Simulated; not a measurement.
# LiBO4SiCe4Sb4, r2SCAN: a self-consistent calculation at fixed positions

Program: an electronic-structure code (development build), plane waves with its own PAW datasets. The cell is a stack of two films. It was generated, and needn't be a real material.

## Input

Lengths are in Å, energies in eV and positions fractional. Keys for the starting density, mixing and convergence are left out.

```yaml
crystal:
  lattice:
    - [4.455143, -0.004187, 0.013815]
    - [2.231312, -3.980611, 0.014825]
    - [0.059241, -0.038003, 18.884024]
  atoms:
    - { symbol: Li, position: [0.31929, 0.919111, 0.034911] }
    - { symbol: B, position: [0.315529, 0.882242, 0.183901] }
    - { symbol: O, position: [0.101484, 0.622797, 0.01409] }
    - { symbol: O, position: [0.224616, 0.540529, 0.138177] }
    - { symbol: O, position: [0.666368, 0.886269, 0.100438] }
    - { symbol: O, position: [0.878302, 0.316981, 0.071499] }
    - { symbol: Si, position: [0.650554, 0.234407, 0.130427] }
    - { symbol: Ce, position: [0.072083, 0.690075, 0.258741] }
    - { symbol: Ce, position: [0.428692, 0.001205, 0.455109] }
    - { symbol: Ce, position: [0.740699, 0.353369, 0.645663] }
    - { symbol: Ce, position: [0.090223, 0.668963, 0.833091] }
    - { symbol: Sb, position: [0.742616, 0.340964, 0.353891] }
    - { symbol: Sb, position: [0.076456, 0.656226, 0.543856] }
    - { symbol: Sb, position: [0.414818, 0.009162, 0.737639] }
    - { symbol: Sb, position: [0.776041, 0.33989, 0.928767] }
kpoints:
  mp_grid: { grid: [5, 5, 1], shift: [0.5, 0.5, 0.0] }
magnetization:
  spin_polarized: false
scf:
  occupations: { method: fermi_dirac }
  lower_state_search: standard
hamiltonian:
  pseudopotentials: { kind: paw }
  xc: r2scan
basis:
  ecutwfc: 500
```

## Result

- Free energy: -55631.6546 eV per cell, -3708.7770 eV per atom (its zero depends on the PAW datasets)
- Energy extrapolated to zero smearing: -55631.2106 eV per cell
- Valence electrons: 142
- k-points at the start of the run: 13
- Spin: not polarised

Electrons near each atom are the smooth valence density's integral over a sphere (radii in Å: Li 1.40, B 1.15, O 0.95, Si 1.40, Ce 1.40, Sb 1.40). The spheres may overlap, only waves up to 11 Å⁻¹ are summed, and the values aren't ionic charges.

| Atom | Electrons |
|---|---|
| Li 1 | 3.15 |
| B 2 | 2.39 |
| O 3 | 5.30 |
| O 4 | 5.66 |
| O 5 | 5.68 |
| O 6 | 5.69 |
| Si 7 | 5.50 |
| Ce 8 | 9.41 |
| Ce 9 | 9.26 |
| Ce 10 | 9.26 |
| Ce 11 | 9.28 |
| Sb 12 | 13.29 |
| Sb 13 | 13.33 |
| Sb 14 | 13.32 |
| Sb 15 | 12.92 |

Long-wave Fourier components of the smooth valence density, as its integral over the cell times exp(-iG·r), in electrons:

| h k l | d, Å | Re | Im |
|---|---|---|---|
| 0 0 1 | 18.884 | 2.58 | 0.50 |
| 0 0 2 | 9.442 | 4.22 | -2.87 |
| 0 0 3 | 6.295 | 1.46 | -7.56 |
| 0 0 4 | 4.721 | -2.29 | -7.05 |
| 0 1 0 | 3.978 | -13.2 | 0.88 |
| 0 1 1 | 3.896 | -3.58 | 4.58 |
| 1 1 0 | 3.890 | 5.57 | 3.96 |
| 0 1 -1 | 3.890 | -6.30 | -9.23 |
| 1 0 0 | 3.884 | 10.1 | 5.82 |
| 1 1 1 | 3.816 | 9.69 | -10.0 |
| 1 0 1 | 3.807 | 9.83 | -0.65 |
| 1 1 -1 | 3.805 | -1.39 | 5.80 |
| 1 0 -1 | 3.802 | 1.29 | 8.97 |
| 0 0 5 | 3.777 | -13.9 | 13.8 |

This state isn't known to be the ground state.
